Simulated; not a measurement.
# F14I2, a composed functional: a self-consistent calculation at fixed positions

Program: an electronic-structure code (development build), plane waves with its own PAW datasets. The cell is strained, with displaced atoms. It was generated, and needn't be a real material.

## Input

Lengths are in Å, energies in eV and positions fractional. Keys for the starting density, mixing and convergence are left out.

```yaml
crystal:
  lattice:
    - [-8.628249, -0.058895, -0.041095]
    - [-0.01545, -4.403712, 3.052668]
    - [0.04432, 4.405163, 3.054765]
  atoms:
    - { symbol: F, position: [0.932871, 0.160345, 0.344666] }
    - { symbol: F, position: [0.065787, 0.326738, 0.167191] }
    - { symbol: F, position: [0.56436, 0.667146, 0.821446] }
    - { symbol: F, position: [0.428671, 0.844859, 0.659646] }
    - { symbol: I, position: [0.008688, 0.006199, 0.994972] }
    - { symbol: I, position: [0.500766, 0.502939, 0.500319] }
    - { symbol: F, position: [0.167284, 0.92331, 0.160144] }
    - { symbol: F, position: [0.829114, 0.169852, 0.920403] }
    - { symbol: F, position: [0.3324, 0.414842, 0.657152] }
    - { symbol: F, position: [0.667484, 0.65135, 0.439821] }
    - { symbol: F, position: [0.989335, 0.303208, 0.30947] }
    - { symbol: F, position: [0.502436, 0.791936, 0.79538] }
    - { symbol: F, position: [0.881905, 0.934481, 0.260685] }
    - { symbol: F, position: [0.111876, 0.251141, 0.916793] }
    - { symbol: F, position: [0.623088, 0.427019, 0.744343] }
    - { symbol: F, position: [0.38145, 0.777922, 0.438429] }
kpoints:
  mp_grid: { grid: [2, 4, 4], shift: [0.5, 0.5, 0.5] }
magnetization:
  spin_polarized: false
scf:
  occupations: { method: gaussian, width: 0.2076 }
  lower_state_search: "off"
hamiltonian:
  pseudopotentials: { kind: paw }
  xc: { exchange: { rpbe: 0.88, rpw86: 0.12 }, correlation: lda }
basis:
  ecutwfc: 420
```

## Result

- Free energy: -26493.6803 eV per cell, -1655.8550 eV per atom (its zero depends on the PAW datasets)
- Energy extrapolated to zero smearing: -26493.6765 eV per cell
- Valence electrons: 132
- k-points at the start of the run: 16
- Spin: not polarised

Electrons near each atom are the smooth valence density's integral over a sphere (radii in Å: F 0.96, I 1.40). The spheres may overlap, only waves up to 11 Å⁻¹ are summed, and the values aren't ionic charges.

| Atom | Electrons |
|---|---|
| F 1 | 9.55 |
| F 2 | 8.80 |
| F 3 | 10.03 |
| F 4 | 9.20 |
| I 5 | 17.97 |
| I 6 | 18.29 |
| F 7 | 6.90 |
| F 8 | 6.82 |
| F 9 | 6.85 |
| F 10 | 6.92 |
| F 11 | 10.17 |
| F 12 | 10.89 |
| F 13 | 7.53 |
| F 14 | 7.29 |
| F 15 | 7.35 |
| F 16 | 7.62 |

Long-wave Fourier components of the smooth valence density, as its integral over the cell times exp(-iG·r), in electrons:

| h k l | d, Å | Re | Im |
|---|---|---|---|
| 1 0 0 | 8.627 | 0.21 | 0.10 |
| 0 0 1 | 5.020 | -3.14 | 2.47 |
| 0 1 0 | 5.018 | 1.30 | -1.48 |
| 0 1 -1 | 4.404 | 39.1 | -0.05 |
| 1 0 -1 | 4.368 | 38.6 | 36.0 |
| 1 -1 0 | 4.338 | 36.8 | 35.5 |
| 1 1 0 | 4.338 | 38.8 | -40.3 |
| 2 0 0 | 4.314 | 42.0 | -0.54 |
| 1 0 1 | 4.310 | 38.5 | -38.0 |
| 1 1 -1 | 3.944 | -2.73 | 0.81 |
| 1 -1 1 | 3.901 | 0.56 | 0.97 |
| 2 0 -1 | 3.297 | -5.38 | -16.5 |
| 2 -1 0 | 3.271 | 2.85 | 15.0 |
| 2 1 0 | 3.271 | -1.93 | 14.8 |

This state isn't known to be the ground state.
